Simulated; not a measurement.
# Rh3Zn3Nd3, a composed functional: a self-consistent calculation at fixed positions

Program: an electronic-structure code (development build), plane waves with its own PAW datasets. The cell is a known structure type with other elements put in, at an estimated volume. It was generated, and needn't be a real material.

## Input

Lengths are in Å, energies in eV and positions fractional. Keys for the starting density, mixing and convergence are left out.

```yaml
crystal:
  lattice:
    - [7.247701, 0.0, 0.0]
    - [-3.623851, 6.276695, 0.0]
    - [0.0, 0.0, 3.983138]
  atoms:
    - { symbol: Rh, position: [0.3333, 0.6667, 0.5] }
    - { symbol: Rh, position: [0.6667, 0.3333, 0.5] }
    - { symbol: Zn, position: [0.2414, 0.0, 0.5] }
    - { symbol: Zn, position: [0.7586, 0.7586, 0.5] }
    - { symbol: Zn, position: [0.0, 0.2414, 0.5] }
    - { symbol: Rh, position: [0.0, 0.0, 0.0] }
    - { symbol: Nd, position: [0.58663, 0.0, 0.0] }
    - { symbol: Nd, position: [0.41337, 0.41337, 0.0] }
    - { symbol: Nd, position: [0.0, 0.58663, 0.0] }
kpoints:
  mp_grid: { grid: [3, 3, 5], shift: [0.0, 0.0, 0.0] }
magnetization:
  spin_polarized: false
scf:
  occupations: { method: tetrahedron }
  lower_state_search: "off"
hamiltonian:
  pseudopotentials: { kind: paw }
  xc: { exchange: slater, correlation: pbe }
basis:
  ecutwfc: 420
```

## Result

- Free energy: -49550.1573 eV per cell, -5505.5730 eV per atom (its zero depends on the PAW datasets)
- Valence electrons: 129
- k-points at the start of the run: 12
- Spin: not polarised

Electrons near each atom are the smooth valence density's integral over a sphere (radii in Å: Rh 1.40, Zn 1.40, Nd 1.40). The spheres may overlap, only waves up to 11 Å⁻¹ are summed, and the values aren't ionic charges.

| Atom | Electrons |
|---|---|
| Rh 1 | 16.22 |
| Rh 2 | 16.22 |
| Zn 3 | 11.28 |
| Zn 4 | 11.28 |
| Zn 5 | 11.28 |
| Rh 6 | 16.23 |
| Nd 7 | 11.56 |
| Nd 8 | 11.55 |
| Nd 9 | 11.56 |

Long-wave Fourier components of the smooth valence density, as the integral over the cell of the density times exp(-iG·r), in electrons:

| h k l | d, Å | Re | Im |
|---|---|---|---|
| 1 0 0 | 6.277 | 3.97 | 0.00 |
| 0 1 0 | 6.277 | 3.97 | 0.00 |
| 1 -1 0 | 6.277 | 3.95 | 0.00 |
| 0 0 1 | 3.983 | -15.6 | 0.00 |
| 1 1 0 | 3.624 | 18.6 | -2.08 |
| 1 -2 0 | 3.624 | 18.6 | -2.08 |
| 2 -1 0 | 3.624 | 18.6 | 2.08 |
| 0 1 1 | 3.363 | 8.22 | 0.00 |
| 0 1 -1 | 3.363 | 8.22 | 0.00 |
| 1 0 1 | 3.363 | 8.22 | 0.00 |
| 1 0 -1 | 3.363 | 8.22 | 0.00 |
| 1 -1 1 | 3.363 | 8.22 | 0.00 |
| 1 -1 -1 | 3.363 | 8.22 | 0.00 |
| 2 0 0 | 3.138 | 4.71 | 0.00 |

This state isn't known to be the ground state. Spin polarisation was switched off, and a magnetic state may lie much lower.
